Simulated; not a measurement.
# ScRh3Sr2F2Cl2, r2SCAN: a self-consistent calculation at fixed positions

Program: an electronic-structure code (development build), plane waves with its own PAW datasets. The cell is a stack of two films. It was generated, and needn't be a real material.

## Input

Lengths are in Å, energies in eV and positions fractional. Keys for the starting density, mixing and convergence are left out.

```yaml
crystal:
  lattice:
    - [3.988848, -0.007649, 0.020968]
    - [0.007649, -4.091627, 0.008933]
    - [0.061465, -0.026186, 12.046155]
  atoms:
    - { symbol: Sc, position: [0.77636, 0.192062, 0.236713] }
    - { symbol: Rh, position: [0.246509, 0.689193, 0.23735] }
    - { symbol: Rh, position: [0.256932, 0.193419, 0.075494] }
    - { symbol: Rh, position: [0.76916, 0.677988, 0.075077] }
    - { symbol: Sr, position: [0.380436, 0.269633, 0.791794] }
    - { symbol: Sr, position: [0.877367, 0.77793, 0.532317] }
    - { symbol: F, position: [0.392496, 0.798868, 0.670406] }
    - { symbol: F, position: [0.874598, 0.289667, 0.66529] }
    - { symbol: Cl, position: [0.394079, 0.244382, 0.444674] }
    - { symbol: Cl, position: [0.87119, 0.782701, 0.886328] }
kpoints:
  mp_grid: { grid: [5, 5, 2], shift: [0.5, 0.0, 0.5] }
magnetization:
  spin_polarized: false
scf:
  occupations: { method: fermi_dirac }
  lower_state_search: "off"
hamiltonian:
  pseudopotentials: { kind: paw }
  xc: r2scan
basis:
  ecutwfc: 500
```

## Result

- Free energy: -32296.4454 eV per cell, -3229.6445 eV per atom (its zero depends on the PAW datasets)
- Energy extrapolated to zero smearing: -32296.3369 eV per cell
- Valence electrons: 110
- k-points at the start of the run: 25
- Spin: not polarised

Electrons near each atom are the smooth valence density's integral over a sphere (radii in Å: Sc 1.40, Rh 1.40, Sr 1.40, F 0.96, Cl 1.28). The spheres may overlap, only waves up to 11 Å⁻¹ are summed, and the values aren't ionic charges.

| Atom | Electrons |
|---|---|
| Sc 1 | 9.53 |
| Rh 2 | 16.17 |
| Rh 3 | 16.09 |
| Rh 4 | 16.18 |
| Sr 5 | 8.01 |
| Sr 6 | 7.98 |
| F 7 | 6.74 |
| F 8 | 6.74 |
| Cl 9 | 6.26 |
| Cl 10 | 6.32 |

Long-wave Fourier components of the smooth valence density, as its integral over the cell times exp(-iG·r), in electrons:

| h k l | d, Å | Re | Im |
|---|---|---|---|
| 0 0 1 | 12.046 | 16.8 | -16.9 |
| 0 0 2 | 6.023 | -7.60 | -29.5 |
| 0 1 0 | 4.092 | -1.46 | 4.19 |
| 0 0 3 | 4.015 | -3.19 | -6.73 |
| 1 0 0 | 3.989 | 1.54 | -4.39 |
| 0 1 1 | 3.879 | 2.60 | 3.59 |
| 0 1 -1 | 3.869 | -6.50 | -2.38 |
| 1 0 1 | 3.798 | -4.19 | -3.15 |
| 1 0 -1 | 3.775 | 7.42 | 1.80 |
| 0 1 2 | 3.391 | 5.82 | 2.76 |
| 0 1 -2 | 3.378 | -0.47 | 0.53 |
| 1 0 2 | 3.341 | 5.84 | 6.35 |
| 1 0 -2 | 3.310 | 2.47 | 12.9 |
| 0 0 4 | 3.011 | 6.84 | -8.01 |

This state isn't known to be the ground state.
